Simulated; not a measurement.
# Mg2Si8Os6, r2SCAN: a self-consistent calculation at fixed positions

Program: an electronic-structure code (development build), plane waves with its own PAW datasets. The cell is a known structure type with other elements put in, at an estimated volume. It was generated, and needn't be a real material.

## Input

Lengths are in Å, energies in eV and positions fractional. Keys for the starting density, mixing and convergence are left out.

```yaml
crystal:
  lattice:
    - [3.282267, 0.0, 0.0]
    - [1.641134, -6.681613, 0.0]
    - [0.0, 0.0, -10.99573]
  atoms:
    - { symbol: Mg, position: [0.5, 0.0, 0.0] }
    - { symbol: Mg, position: [0.5, 0.0, 0.5] }
    - { symbol: Si, position: [0.156, 0.688, 0.891] }
    - { symbol: Si, position: [0.844, 0.312, 0.391] }
    - { symbol: Si, position: [0.844, 0.312, 0.109] }
    - { symbol: Si, position: [0.156, 0.688, 0.609] }
    - { symbol: Si, position: [0.377, 0.246, 0.75] }
    - { symbol: Si, position: [0.623, 0.754, 0.25] }
    - { symbol: Os, position: [0.0149, 0.9702, 0.75] }
    - { symbol: Os, position: [0.9851, 0.0298, 0.25] }
    - { symbol: Si, position: [0.655, 0.69, 0.75] }
    - { symbol: Si, position: [0.345, 0.31, 0.25] }
    - { symbol: Os, position: [0.2002, 0.5996, 0.3927] }
    - { symbol: Os, position: [0.7998, 0.4004, 0.8927] }
    - { symbol: Os, position: [0.7998, 0.4004, 0.6073] }
    - { symbol: Os, position: [0.2002, 0.5996, 0.1073] }
kpoints:
  mp_grid: { grid: [6, 3, 2], shift: [0.0, 0.5, 0.0] }
magnetization:
  spin_polarized: false
scf:
  occupations: { method: cold, width: 0.1083 }
  lower_state_search: "off"
hamiltonian:
  pseudopotentials: { kind: paw }
  xc: r2scan
basis:
  ecutwfc: 500
```

## Result

- Free energy: -77350.3241 eV per cell, -4834.3953 eV per atom (its zero depends on the PAW datasets)
- Energy extrapolated to zero smearing: -77350.3238 eV per cell
- Valence electrons: 148
- k-points at the start of the run: 20
- Spin: not polarised

Electrons near each atom are the smooth valence density's integral over a sphere (radii in Å: Mg 1.40, Si 1.40, Os 1.40). The spheres may overlap, only waves up to 11 Å⁻¹ are summed, and the values aren't ionic charges.

| Atom | Electrons |
|---|---|
| Mg 1 | 8.77 |
| Mg 2 | 8.77 |
| Si 3 | 4.12 |
| Si 4 | 4.12 |
| Si 5 | 4.12 |
| Si 6 | 4.12 |
| Si 7 | 3.93 |
| Si 8 | 3.93 |
| Os 9 | 15.13 |
| Os 10 | 15.13 |
| Si 11 | 4.50 |
| Si 12 | 4.50 |
| Os 13 | 15.02 |
| Os 14 | 15.02 |
| Os 15 | 15.02 |
| Os 16 | 15.02 |

Long-wave Fourier components of the smooth valence density, as its integral over the cell times exp(-iG·r), in electrons:

| h k l | d, Å | Re | Im |
|---|---|---|---|
| 0 1 0 | 6.682 | -6.81 | 0.00 |
| 0 1 1 | 5.710 | 8.60 | 0.00 |
| 0 1 -1 | 5.710 | -8.60 | 0.00 |
| 0 0 2 | 5.498 | -6.39 | 0.00 |
| 0 1 2 | 4.245 | -15.1 | 0.00 |
| 0 1 -2 | 4.245 | -15.1 | 0.00 |
| 0 2 0 | 3.341 | 37.4 | 0.00 |
| 0 1 3 | 3.213 | 20.0 | 0.00 |
| 0 1 -3 | 3.213 | -20.0 | 0.00 |
| 0 2 1 | 3.196 | -26.0 | 0.00 |
| 0 2 -1 | 3.196 | 26.0 | 0.00 |
| 1 0 0 | 3.188 | 16.5 | 0.00 |
| 1 1 0 | 3.188 | 16.5 | 0.00 |
| 1 0 1 | 3.062 | -18.3 | 0.00 |

This state isn't known to be the ground state.
